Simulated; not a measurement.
# SbN2Br2, r2SCAN: a self-consistent calculation at fixed positions

Program: an electronic-structure code (development build), plane waves with its own PAW datasets. The cell is a known structure type with other elements put in, at an estimated volume. It was generated, and needn't be a real material.

## Input

Lengths are in Å, energies in eV and positions fractional. Keys for the starting density, mixing and convergence are left out.

```yaml
crystal:
  lattice:
    - [4.183451, 4.183451, 0.0]
    - [4.183451, -4.183451, 0.0]
    - [0.0, 0.0, -4.183451]
  atoms:
    - { symbol: Sb, position: [0.0, 0.0, 0.0] }
    - { symbol: "N", position: [0.25, 0.75, 0.0] }
    - { symbol: "N", position: [0.75, 0.25, 0.0] }
    - { symbol: Br, position: [0.25, 0.25, 0.5] }
    - { symbol: Br, position: [0.75, 0.75, 0.5] }
kpoints:
  mp_grid: { grid: [3, 3, 4], shift: [0.0, 0.0, 0.5] }
magnetization:
  spin_polarized: false
scf:
  occupations: { method: fermi_dirac }
  lower_state_search: "off"
hamiltonian:
  pseudopotentials: { kind: paw }
  xc: r2scan
basis:
  ecutwfc: 500
```

## Result

- Free energy: -12845.3935 eV per cell, -2569.0787 eV per atom (its zero depends on the PAW datasets)
- Energy extrapolated to zero smearing: -12845.1983 eV per cell
- Valence electrons: 39
- k-points at the start of the run: 8
- Spin: not polarised

Electrons near each atom are the smooth valence density's integral over a sphere (radii in Å: Sb 1.40, N 1.02, Br 1.40). The spheres may overlap, only waves up to 11 Å⁻¹ are summed, and the values aren't ionic charges.

| Atom | Electrons |
|---|---|
| Sb 1 | 12.94 |
| N 2 | 4.30 |
| N 3 | 4.30 |
| Br 4 | 5.91 |
| Br 5 | 5.91 |

Long-wave Fourier components of the smooth valence density, as its integral over the cell times exp(-iG·r), in electrons:

| h k l | d, Å | Re | Im |
|---|---|---|---|
| 0 1 0 | 5.916 | 12.4 | 0.00 |
| 1 0 0 | 5.916 | 12.4 | 0.00 |
| 0 0 1 | 4.184 | 10.0 | 0.00 |
| 1 1 0 | 4.184 | 10.0 | 0.00 |
| 1 -1 0 | 4.184 | 11.3 | 0.00 |
| 0 1 1 | 3.416 | 9.55 | 0.00 |
| 0 1 -1 | 3.416 | 9.55 | 0.00 |
| 1 0 1 | 3.416 | 9.55 | 0.00 |
| 1 0 -1 | 3.416 | 9.55 | 0.00 |
| 0 2 0 | 2.958 | -3.22 | 0.00 |
| 1 1 1 | 2.958 | 20.6 | 0.00 |
| 1 1 -1 | 2.958 | 20.6 | 0.00 |
| 1 -1 1 | 2.958 | -3.24 | 0.00 |
| 1 -1 -1 | 2.958 | -3.24 | 0.00 |

This state isn't known to be the ground state.
